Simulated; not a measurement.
# Cd11Nb4, PBE: a self-consistent calculation at fixed positions

Program: an electronic-structure code (development build), plane waves with its own PAW datasets. The cell is a crystal's, with a point defect. It was generated, and needn't be a real material.

## Input

Lengths are in Å, energies in eV and positions fractional. Keys for the starting density, mixing and convergence are left out.

```yaml
crystal:
  lattice:
    - [8.342988, 4.297084, 0.10422]
    - [0.041135, 8.511898, -0.026874]
    - [0.058828, -0.013437, 4.185288]
  atoms:
    - { symbol: Cd, position: [0.994135, 0.267893, 0.450186] }
    - { symbol: Cd, position: [0.492297, 0.986374, 0.497317] }
    - { symbol: Cd, position: [0.495073, 0.491895, 0.523376] }
    - { symbol: Cd, position: [0.256019, 0.354199, 0.501969] }
    - { symbol: Cd, position: [0.265464, 0.862143, 0.519783] }
    - { symbol: Cd, position: [0.754834, 0.15101, 0.512473] }
    - { symbol: Cd, position: [0.756486, 0.614275, 0.548199] }
    - { symbol: Cd, position: [0.243291, 0.102916, 0.954402] }
    - { symbol: Cd, position: [0.255909, 0.610642, 0.017017] }
    - { symbol: Cd, position: [0.74319, 0.403159, 0.026401] }
    - { symbol: Cd, position: [0.747562, 0.871982, 0.036948] }
    - { symbol: Nb, position: [0.993715, 0.011054, 0.994056] }
    - { symbol: Nb, position: [0.018465, 0.496729, 0.988869] }
    - { symbol: Nb, position: [0.500448, 0.258597, 0.000723] }
    - { symbol: Nb, position: [0.483779, 0.749171, 0.014205] }
kpoints:
  mp_grid: { grid: [2, 3, 4], shift: [0.0, 0.5, 0.0] }
magnetization:
  spin_polarized: false
scf:
  occupations: { method: fermi_dirac }
  lower_state_search: "off"
hamiltonian:
  pseudopotentials: { kind: paw }
  xc: pbe
basis:
  ecutwfc: 420
```

## Result

- Free energy: -109002.0404 eV per cell, -7266.8027 eV per atom (its zero depends on the PAW datasets)
- Energy extrapolated to zero smearing: -109001.8851 eV per cell
- Valence electrons: 272
- k-points at the start of the run: 14
- Spin: not polarised

Electrons near each atom are the smooth valence density's integral over a sphere (radii in Å: Cd 1.40, Nb 1.40). The spheres may overlap, only waves up to 11 Å⁻¹ are summed, and the values aren't ionic charges.

| Atom | Electrons |
|---|---|
| Cd 1 | 19.02 |
| Cd 2 | 18.96 |
| Cd 3 | 19.04 |
| Cd 4 | 19.00 |
| Cd 5 | 19.04 |
| Cd 6 | 18.96 |
| Cd 7 | 18.95 |
| Cd 8 | 19.04 |
| Cd 9 | 18.97 |
| Cd 10 | 19.02 |
| Cd 11 | 18.83 |
| Nb 12 | 11.10 |
| Nb 13 | 11.16 |
| Nb 14 | 11.20 |
| Nb 15 | 11.32 |

Long-wave Fourier components of the smooth valence density, as the integral over the cell of the density times exp(-iG·r), in electrons:

| h k l | d, Å | Re | Im |
|---|---|---|---|
| 1 0 0 | 8.320 | -21.0 | -2.80 |
| 1 1 0 | 7.608 | 1.47 | -26.9 |
| 0 1 0 | 7.547 | -7.09 | -18.8 |
| 2 1 0 | 4.668 | -2.93 | -13.8 |
| 1 -1 0 | 4.626 | -2.47 | 14.4 |
| 1 2 0 | 4.256 | -10.9 | -7.05 |
| 0 0 1 | 4.184 | -11.4 | 1.96 |
| 2 0 0 | 4.160 | -43.9 | 8.71 |
| 2 2 0 | 3.804 | 12.0 | 4.54 |
| 1 0 1 | 3.781 | 21.2 | -4.75 |
| 0 2 0 | 3.774 | 17.6 | 7.73 |
| 1 0 -1 | 3.696 | 10.6 | 4.42 |
| 0 1 -1 | 3.689 | 2.90 | 18.9 |
| 1 1 1 | 3.677 | 4.63 | 15.3 |

This state isn't known to be the ground state.
